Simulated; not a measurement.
# NiO2H2, r2SCAN with spin-orbit coupling: a self-consistent calculation at fixed positions

Program: an electronic-structure code (development build), plane waves with its own PAW datasets. The cell matches entry 1548811 of the Crystallography Open Database, at 1.018 times its volume per atom.

## Input

Lengths are in Å, energies in eV and positions fractional. Keys for the starting density, mixing and convergence are left out.

```yaml
crystal:
  lattice:
    - [3.145881, 0.0, 0.0]
    - [-1.57294, 2.724415, 0.0]
    - [0.0, 0.0, 4.634107]
  atoms:
    - { symbol: Ni, position: [0.0, 0.0, 0.0], spin: 2, spin_axis: [0.67018, -0.67264, -0.3137] }
    - { symbol: O, position: [0.3333, 0.6667, 0.2153] }
    - { symbol: O, position: [0.6667, 0.3333, 0.7847] }
    - { symbol: H, position: [0.3333, 0.6667, 0.4537] }
    - { symbol: H, position: [0.6667, 0.3333, 0.5463] }
kpoints:
  mp_grid: { grid: [7, 7, 4], shift: [0.0, 0.0, 0.0] }
magnetization:
  noncollinear: true
  spin_orbit: true
scf:
  occupations: { method: fermi_dirac, width: 0.0295 }
hamiltonian:
  pseudopotentials: { kind: paw_fr }
  xc: r2scan
basis:
  ecutwfc: 500
```

## Result

- Free energy: -7012.3322 eV per cell, -1402.4664 eV per atom (its zero depends on the PAW datasets)
- Energy extrapolated to zero smearing: -7012.3322 eV per cell
- Valence electrons: 32
- k-points at the start of the run: 99
- Spin: spinor wavefunctions
- Total spin moment of the cell: about (1.3, -1.3, -0.6) μB

Electrons near each atom are the smooth valence density's integral over a sphere (radii in Å: Ni 1.38, O 0.95, H 0.66). The spheres may overlap, only waves up to 11 Å⁻¹ are summed, and the values aren't ionic charges. The spin moments are the program's own, under a smooth weight round each atom that overlaps its neighbours', so an atom can show some of a neighbour's spin and they needn't add up to the total.

| Atom | Electrons | Spin moment (x, y, z), μB |
|---|---|---|
| Ni 1 | 17.61 | 1.12, -1.12, -0.52 |
| O 2 | 5.77 | 0.17, -0.17, -0.08 |
| O 3 | 5.77 | 0.17, -0.17, -0.08 |
| H 4 | 0.77 | 0.06, -0.06, -0.03 |
| H 5 | 0.77 | 0.06, -0.06, -0.03 |

Long-wave Fourier components of the smooth valence density, as its integral over the cell times exp(-iG·r), in electrons:

| h k l | d, Å | Re | Im |
|---|---|---|---|
| 0 0 1 | 4.634 | 16.6 | 0.00 |
| 0 1 0 | 2.724 | 8.22 | 0.00 |
| 1 0 0 | 2.724 | 8.22 | 0.00 |
| 1 -1 0 | 2.724 | 8.22 | 0.00 |
| 0 1 1 | 2.349 | 17.8 | 0.00 |
| 0 1 -1 | 2.349 | 4.97 | 0.00 |
| 1 0 1 | 2.349 | 4.97 | 0.00 |
| 1 0 -1 | 2.349 | 17.8 | 0.00 |
| 1 -1 1 | 2.349 | 17.8 | 0.00 |
| 1 -1 -1 | 2.349 | 4.97 | 0.00 |
| 0 0 2 | 2.317 | 5.60 | 0.00 |
| 0 1 2 | 1.765 | 13.0 | 0.00 |
| 0 1 -2 | 1.765 | 9.96 | 0.00 |
| 1 0 2 | 1.765 | 9.96 | 0.00 |

This state isn't known to be the ground state.
